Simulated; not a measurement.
# WC, r2SCAN: a self-consistent calculation at fixed positions

Program: an electronic-structure code (development build), plane waves with its own PAW datasets. The cell matches entry 2102295 of the Crystallography Open Database, at 1.022 times its volume per atom.

## Input

Lengths are in Å, energies in eV and positions fractional. Keys for the starting density, mixing and convergence are left out.

```yaml
crystal:
  lattice:
    - [2.91915851, 0.0, 0.0]
    - [-1.45957926, 2.52806741, 0.0]
    - [0.0, 0.0, 2.84906003]
  atoms:
    - { symbol: W, position: [0.0, 0.0, 0.0] }
    - { symbol: C, position: [0.66667, 0.33333, 0.5] }
kpoints:
  mp_grid: { grid: [7, 7, 6], shift: [0.0, 0.0, 0.5] }
magnetization:
  spin_polarized: false
scf:
  occupations: { method: cold, width: 0.02 }
  lower_state_search: "off"
hamiltonian:
  pseudopotentials: { kind: paw }
  xc: r2scan
basis:
  ecutwfc: 500
```

## Result

- Free energy: -10649.3241 eV per cell, -5324.6621 eV per atom (its zero depends on the PAW datasets)
- Energy extrapolated to zero smearing: -10649.3241 eV per cell
- Valence electrons: 18
- k-points at the start of the run: 24
- Spin: not polarised

Electrons near each atom are the smooth valence density's integral over a sphere (radii in Å: W 1.40, C 1.06). The spheres may overlap, only waves up to 11 Å⁻¹ are summed, and the values aren't ionic charges.

| Atom | Electrons |
|---|---|
| W 1 | 12.93 |
| C 2 | 4.09 |

Long-wave Fourier components of the smooth valence density, as its integral over the cell times exp(-iG·r), in electrons:

| h k l | d, Å | Re | Im |
|---|---|---|---|
| 0 0 1 | 2.849 | 4.64 | 0.00 |
| 0 1 0 | 2.528 | 4.88 | -1.63 |
| 1 0 0 | 2.528 | 4.88 | 1.63 |
| 1 -1 0 | 2.528 | 4.88 | -1.63 |
| 0 1 1 | 1.891 | 3.96 | 0.94 |
| 0 1 -1 | 1.891 | 3.96 | 0.94 |
| 1 0 1 | 1.891 | 3.96 | -0.94 |
| 1 0 -1 | 1.891 | 3.96 | -0.94 |
| 1 -1 1 | 1.891 | 3.96 | 0.94 |
| 1 -1 -1 | 1.891 | 3.96 | 0.94 |
| 1 -2 0 | 1.460 | 2.09 | 0.00 |
| 1 1 0 | 1.460 | 2.09 | 0.00 |
| 2 -1 0 | 1.460 | 2.09 | 0.00 |
| 0 0 2 | 1.425 | 1.88 | 0.00 |

This state isn't known to be the ground state.
